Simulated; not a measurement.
# YNaS2, PBEsol: a self-consistent calculation at fixed positions

Program: an electronic-structure code (development build), plane waves with its own PAW datasets. The cell is strained, with displaced atoms. It was generated, and needn't be a real material.

## Input

Lengths are in Å, energies in eV and positions fractional. Keys for the starting density, mixing and convergence are left out.

```yaml
crystal:
  lattice:
    - [3.813866, 0.005338, -0.001413]
    - [-1.90231, 3.311901, 0.009063]
    - [-1.907754, 1.118323, 6.448964]
  atoms:
    - { symbol: "Y", position: [0.482609, 0.465, 0.488186] }
    - { symbol: Na, position: [0.0152, 0.983585, 0.982232] }
    - { symbol: S, position: [0.229723, 0.721135, 0.727624] }
    - { symbol: S, position: [0.769486, 0.221563, 0.283671] }
kpoints:
  mp_grid: { grid: [6, 6, 3], shift: [0.5, 0.5, 0.0] }
magnetization:
  spin_polarized: false
scf:
  occupations: { method: gaussian, width: 0.2715 }
  lower_state_search: "off"
hamiltonian:
  pseudopotentials: { kind: paw }
  xc: pbesol
basis:
  ecutwfc: 420
```

## Result

- Free energy: -7048.0124 eV per cell, -1762.0031 eV per atom (its zero depends on the PAW datasets)
- Energy extrapolated to zero smearing: -7048.0124 eV per cell
- Valence electrons: 32
- k-points at the start of the run: 54
- Spin: not polarised

Electrons near each atom are the smooth valence density's integral over a sphere (radii in Å: Y 1.40, Na 1.40, S 1.32). The spheres may overlap, only waves up to 11 Å⁻¹ are summed, and the values aren't ionic charges.

| Atom | Electrons |
|---|---|
| Y 1 | 9.07 |
| Na 2 | 8.34 |
| S 3 | 5.45 |
| S 4 | 5.52 |

Long-wave Fourier components of the smooth valence density, as its integral over the cell times exp(-iG·r), in electrons:

| h k l | d, Å | Re | Im |
|---|---|---|---|
| 0 0 1 | 6.445 | -2.63 | 0.35 |
| 0 1 0 | 3.264 | 1.24 | -0.56 |
| 1 0 0 | 3.263 | 1.94 | -1.28 |
| 1 -1 -1 | 3.256 | 1.25 | -1.10 |
| 0 0 2 | 3.223 | 6.67 | 2.79 |
| 0 1 1 | 3.140 | 6.24 | 2.24 |
| 1 0 -1 | 3.130 | 6.35 | -1.42 |
| 1 -1 0 | 3.122 | 6.46 | -0.93 |
| 1 0 1 | 2.733 | 15.3 | 0.80 |
| 1 -1 -2 | 2.731 | 14.7 | -4.27 |
| 0 1 -1 | 2.727 | 15.3 | 1.57 |
| 0 1 2 | 2.523 | 3.21 | 0.60 |
| 1 0 -2 | 2.512 | 2.50 | -1.71 |
| 1 -1 1 | 2.507 | 3.03 | -0.61 |

This state isn't known to be the ground state.
